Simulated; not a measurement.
# Pd2O2CdCN2, r2SCAN: a self-consistent calculation at fixed positions

Program: an electronic-structure code (development build), plane waves with its own PAW datasets. The cell is a stack of two films. It was generated, and needn't be a real material.

## Input

Lengths are in Å, energies in eV and positions fractional. Keys for the starting density, mixing and convergence are left out.

```yaml
crystal:
  lattice:
    - [5.261021, 0.009693, 0.004192]
    - [0.006051, 3.290491, 0.005621]
    - [0.00745, 0.016001, 9.389001]
  atoms:
    - { symbol: Pd, position: [0.453088, 0.627485, 0.082492], spin: 1.0 }
    - { symbol: Pd, position: [0.452692, 0.598864, 0.364773], spin: 1.0 }
    - { symbol: O, position: [0.928944, 0.165526, 0.210546] }
    - { symbol: O, position: [0.950779, 0.118603, 0.513222] }
    - { symbol: Cd, position: [0.826659, 0.828813, 0.816258] }
    - { symbol: C, position: [0.323275, 0.345901, 0.819621] }
    - { symbol: "N", position: [0.10842, 0.344218, 0.77126] }
    - { symbol: "N", position: [0.536012, 0.344464, 0.867117] }
kpoints:
  mp_grid: { grid: [4, 6, 2], shift: [0.0, 0.0, 0.5] }
magnetization:
  spin_polarized: true
scf:
  occupations: { method: fermi_dirac }
hamiltonian:
  pseudopotentials: { kind: paw }
  xc: r2scan
basis:
  ecutwfc: 500
```

## Result

- Free energy: -24383.9306 eV per cell, -3047.9913 eV per atom (its zero depends on the PAW datasets)
- Energy extrapolated to zero smearing: -24383.8526 eV per cell
- Valence electrons: 82
- k-points at the start of the run: 24
- Spin: collinear
- Total spin moment of the cell: about 4.0 μB

Electrons near each atom are the smooth valence density's integral over a sphere (radii in Å: Pd 1.40, O 0.95, Cd 1.40, C 1.06, N 1.02). The spheres may overlap, only waves up to 11 Å⁻¹ are summed, and the values aren't ionic charges. The spin moments are the program's own, from other spheres that don't overlap.

| Atom | Electrons | Spin moment, μB |
|---|---|---|
| Pd 1 | 16.93 | 0.55 |
| Pd 2 | 16.79 | 0.53 |
| O 3 | 5.14 | 1.44 |
| O 4 | 5.14 | 1.51 |
| Cd 5 | 18.64 | 0.00 |
| C 6 | 5.34 | 0.00 |
| N 7 | 5.35 | 0.03 |
| N 8 | 5.42 | 0.02 |

Long-wave Fourier components of the smooth valence density, as its integral over the cell times exp(-iG·r), in electrons:

| h k l | d, Å | Re | Im |
|---|---|---|---|
| 0 0 1 | 9.389 | 12.3 | 2.50 |
| 1 0 0 | 5.261 | -13.6 | 5.57 |
| 0 0 2 | 4.694 | -11.5 | 18.5 |
| 1 0 1 | 4.593 | -18.9 | 22.6 |
| 1 0 -1 | 4.587 | 5.49 | -16.2 |
| 1 0 2 | 3.506 | -16.9 | -10.0 |
| 1 0 -2 | 3.500 | -3.94 | -3.73 |
| 0 1 0 | 3.291 | -11.8 | 13.4 |
| 0 0 3 | 3.130 | -16.7 | -20.5 |
| 0 1 1 | 3.109 | -1.36 | 17.5 |
| 0 1 -1 | 3.102 | -4.73 | -4.26 |
| 1 1 0 | 2.794 | 18.3 | 0.67 |
| 1 -1 0 | 2.785 | 30.2 | 26.8 |
| 0 1 2 | 2.699 | -8.32 | -2.46 |

This state isn't known to be the ground state.
